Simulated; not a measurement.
# Ba2H2I2, PBE with spin-orbit coupling: a self-consistent calculation at fixed positions

Program: an electronic-structure code (development build), plane waves with its own PAW datasets. The cell is a known structure type with other elements put in, then strained and with its atoms displaced. It was generated, and needn't be a real material.

## Input

Lengths are in Å, energies in eV and positions fractional. Keys for the starting density, mixing and convergence are left out.

```yaml
crystal:
  lattice:
    - [4.316933, 0.005374, 0.025206]
    - [0.005374, 4.417327, 0.026449]
    - [0.048729, 0.05113, 8.394913]
  atoms:
    - { symbol: Ba, position: [0.998686, 0.502785, 0.202654] }
    - { symbol: Ba, position: [0.511082, 0.004234, 0.80894] }
    - { symbol: H, position: [0.994759, 0.004301, 0.002841] }
    - { symbol: H, position: [0.510315, 0.498803, 0.00061] }
    - { symbol: I, position: [0.993802, 0.490774, 0.694747] }
    - { symbol: I, position: [0.515053, 0.99058, 0.304178] }
kpoints:
  mp_grid: { grid: [4, 4, 2], shift: [0.0, 0.0, 0.5] }
magnetization:
  noncollinear: true
  spin_orbit: true
scf:
  occupations: { method: fermi_dirac }
hamiltonian:
  pseudopotentials: { kind: paw_fr }
  xc: pbe
total_charge: 2
basis:
  ecutwfc: 420
```

## Result

- Free energy: -26991.6773 eV per cell, -4498.6129 eV per atom (its zero depends on the PAW datasets)
- Energy extrapolated to zero smearing: -26991.6119 eV per cell
- Valence electrons: 54
- k-points at the start of the run: 16
- Spin: spinor wavefunctions, with every site's spin moment under 0.01 μB

Electrons near each atom are the smooth valence density's integral over a sphere (radii in Å: Ba 1.40, H 0.66, I 1.40). The spheres may overlap, only waves up to 11 Å⁻¹ are summed, and the values aren't ionic charges.

| Atom | Electrons |
|---|---|
| Ba 1 | 7.32 |
| Ba 2 | 7.32 |
| H 3 | 0.53 |
| H 4 | 0.53 |
| I 5 | 14.98 |
| I 6 | 14.99 |

Long-wave Fourier components of the smooth valence density, as its integral over the cell times exp(-iG·r), in electrons:

| h k l | d, Å | Re | Im |
|---|---|---|---|
| 0 0 1 | 8.394 | -3.11 | -0.26 |
| 0 1 0 | 4.417 | 0.00 | -0.07 |
| 1 0 0 | 4.317 | 0.06 | 2.25 |
| 0 0 2 | 4.197 | -26.6 | 0.46 |
| 0 1 1 | 3.929 | 2.00 | -13.5 |
| 0 1 -1 | 3.890 | -1.14 | 13.4 |
| 1 0 1 | 3.857 | -0.08 | 13.0 |
| 1 0 -1 | 3.821 | -0.78 | -13.6 |
| 1 1 0 | 3.091 | -26.3 | -0.30 |
| 1 -1 0 | 3.084 | -26.2 | 1.84 |
| 0 1 2 | 3.061 | -0.43 | 17.4 |
| 1 0 2 | 3.027 | -0.76 | -18.4 |
| 0 1 -2 | 3.024 | 0.89 | -17.2 |
| 1 0 -2 | 2.992 | 0.23 | 15.8 |

A later search on this cell and these settings reached a state 20 meV per atom lower, so the state above isn't the ground state.
